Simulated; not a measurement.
# In4As4Ca2, a composed functional: a self-consistent calculation at fixed positions

Program: an electronic-structure code (development build), plane waves with its own PAW datasets. The cell matches entry 7707644 of the Crystallography Open Database, at 1.019 times its volume per atom.

## Input

Lengths are in Å, energies in eV and positions fractional. Keys for the starting density, mixing and convergence are left out.

```yaml
crystal:
  lattice:
    - [4.174708, 0.0, 0.0]
    - [-2.087354, 3.615407, 0.0]
    - [0.0, 0.0, 17.839275]
  atoms:
    - { symbol: In, position: [0.33333, 0.66667, 0.17198] }
    - { symbol: In, position: [0.66667, 0.33333, 0.67198] }
    - { symbol: In, position: [0.33333, 0.66667, 0.32802] }
    - { symbol: In, position: [0.66667, 0.33333, 0.82802] }
    - { symbol: As, position: [0.33333, 0.66667, 0.60362] }
    - { symbol: As, position: [0.66667, 0.33333, 0.10362] }
    - { symbol: As, position: [0.33333, 0.66667, 0.89638] }
    - { symbol: As, position: [0.66667, 0.33333, 0.39638] }
    - { symbol: Ca, position: [0.0, 0.0, 0.0] }
    - { symbol: Ca, position: [0.0, 0.0, 0.5] }
kpoints:
  mp_grid: { grid: [3, 3, 1], shift: [0, 0, 0] }
magnetization:
  spin_polarized: false
scf:
  occupations: { method: fermi_dirac }
hamiltonian:
  pseudopotentials: { kind: paw }
  xc: { preset: r2scan0, exx: 0.103 }
basis:
  ecutwfc: 500
```

## Result

The hybrid ran on the mesh above. Its free energy and density were then corrected to a 5×5×1 mesh, by adding the change that an r2SCAN run showed between the two meshes.

- Free energy: -45554.8698 eV per cell, -4555.4870 eV per atom (its zero depends on the PAW datasets)
- Valence electrons: 132
- k-points at the start of the run: 3
- Spin: not polarised

Electrons near each atom are the smooth valence density's integral over a sphere (radii in Å: In 1.40, As 1.40, Ca 1.40). The spheres may overlap, only waves up to 11 Å⁻¹ are summed, and the values aren't ionic charges.

| Atom | Electrons |
|---|---|
| In 1 | 11.46 |
| In 2 | 11.46 |
| In 3 | 11.46 |
| In 4 | 11.46 |
| As 5 | 14.21 |
| As 6 | 14.21 |
| As 7 | 14.21 |
| As 8 | 14.21 |
| Ca 9 | 8.38 |
| Ca 10 | 8.38 |

Long-wave Fourier components of the smooth valence density, as its integral over the cell times exp(-iG·r), in electrons:

| h k l | d, Å | Re | Im |
|---|---|---|---|
| 0 0 2 | 8.920 | 6.51 | 0.00 |
| 0 0 4 | 4.460 | -42.8 | 0.00 |
| 0 1 0 | 3.615 | -27.5 | 0.00 |
| 1 0 0 | 3.615 | -27.5 | 0.00 |
| 1 -1 0 | 3.615 | -27.5 | 0.00 |
| 0 1 1 | 3.543 | 2.76 | 0.00 |
| 0 1 -1 | 3.543 | -2.76 | 0.00 |
| 1 0 1 | 3.543 | -2.76 | 0.00 |
| 1 0 -1 | 3.543 | 2.76 | 0.00 |
| 1 -1 1 | 3.543 | 2.76 | 0.00 |
| 1 -1 -1 | 3.543 | -2.76 | 0.00 |
| 0 1 2 | 3.351 | 15.6 | 0.00 |
| 0 1 -2 | 3.351 | 15.6 | 0.00 |
| 1 0 2 | 3.351 | 15.6 | 0.00 |

This state isn't known to be the ground state.
